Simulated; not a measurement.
# AsY, a composed functional: a self-consistent calculation at fixed positions

Program: an electronic-structure code (development build), plane waves with its own PAW datasets. The cell is a known structure type with other elements put in, then strained and with its atoms displaced. It was generated, and needn't be a real material.

## Input

Lengths are in Å, energies in eV and positions fractional. Keys for the starting density, mixing and convergence are left out.

```yaml
crystal:
  lattice:
    - [-0.059693, 2.872879, 2.732597]
    - [2.746322, -0.06308, 2.735984]
    - [2.820207, 2.95015, -0.136964]
  atoms:
    - { symbol: As, position: [0.487514, 0.461959, 0.494358] }
    - { symbol: "Y", position: [0.016245, 0.994931, 0.979302] }
kpoints:
  mp_grid: { grid: [4, 4, 3], shift: [0, 0, 0] }
magnetization:
  spin_polarized: false
scf:
  occupations: { method: fermi_dirac }
hamiltonian:
  pseudopotentials: { kind: paw }
  xc: { preset: r2scan0, exx: 0.057 }
basis:
  ecutwfc: 500
```

## Result

The hybrid ran on the mesh above. Its free energy and density were then corrected to a 6×6×5 mesh, by adding the change that an r2SCAN run showed between the two meshes.

- Free energy: -8727.4635 eV per cell, -4363.7317 eV per atom (its zero depends on the PAW datasets)
- Valence electrons: 26
- k-points at the start of the run: 26
- Spin: not polarised

Electrons near each atom are the smooth valence density's integral over a sphere (radii in Å: As 1.40, Y 1.40). The spheres may overlap, only waves up to 11 Å⁻¹ are summed, and the values aren't ionic charges.

| Atom | Electrons |
|---|---|
| As 1 | 14.41 |
| Y 2 | 8.90 |

Long-wave Fourier components of the smooth valence density, as its integral over the cell times exp(-iG·r), in electrons:

| h k l | d, Å | Re | Im |
|---|---|---|---|
| 0 0 1 | 3.403 | -5.10 | 0.39 |
| 1 0 0 | 3.286 | -5.01 | -1.44 |
| 0 1 0 | 3.284 | -4.71 | -2.38 |
| 1 1 1 | 3.190 | -4.34 | -3.34 |
| 1 0 1 | 2.940 | 15.1 | 1.29 |
| 0 1 1 | 2.811 | 14.1 | 3.41 |
| 1 1 0 | 2.798 | 13.9 | 2.71 |
| 0 1 -1 | 2.078 | 10.3 | 1.21 |
| 1 1 2 | 2.035 | 9.60 | 3.30 |
| 1 0 -1 | 2.032 | 10.0 | -0.35 |
| 1 -1 0 | 2.029 | 10.0 | -1.55 |
| 2 1 1 | 1.979 | 9.16 | 2.83 |
| 1 2 1 | 1.938 | 8.32 | 4.07 |
| 1 0 2 | 1.792 | -3.97 | -0.57 |

This state isn't known to be the ground state.
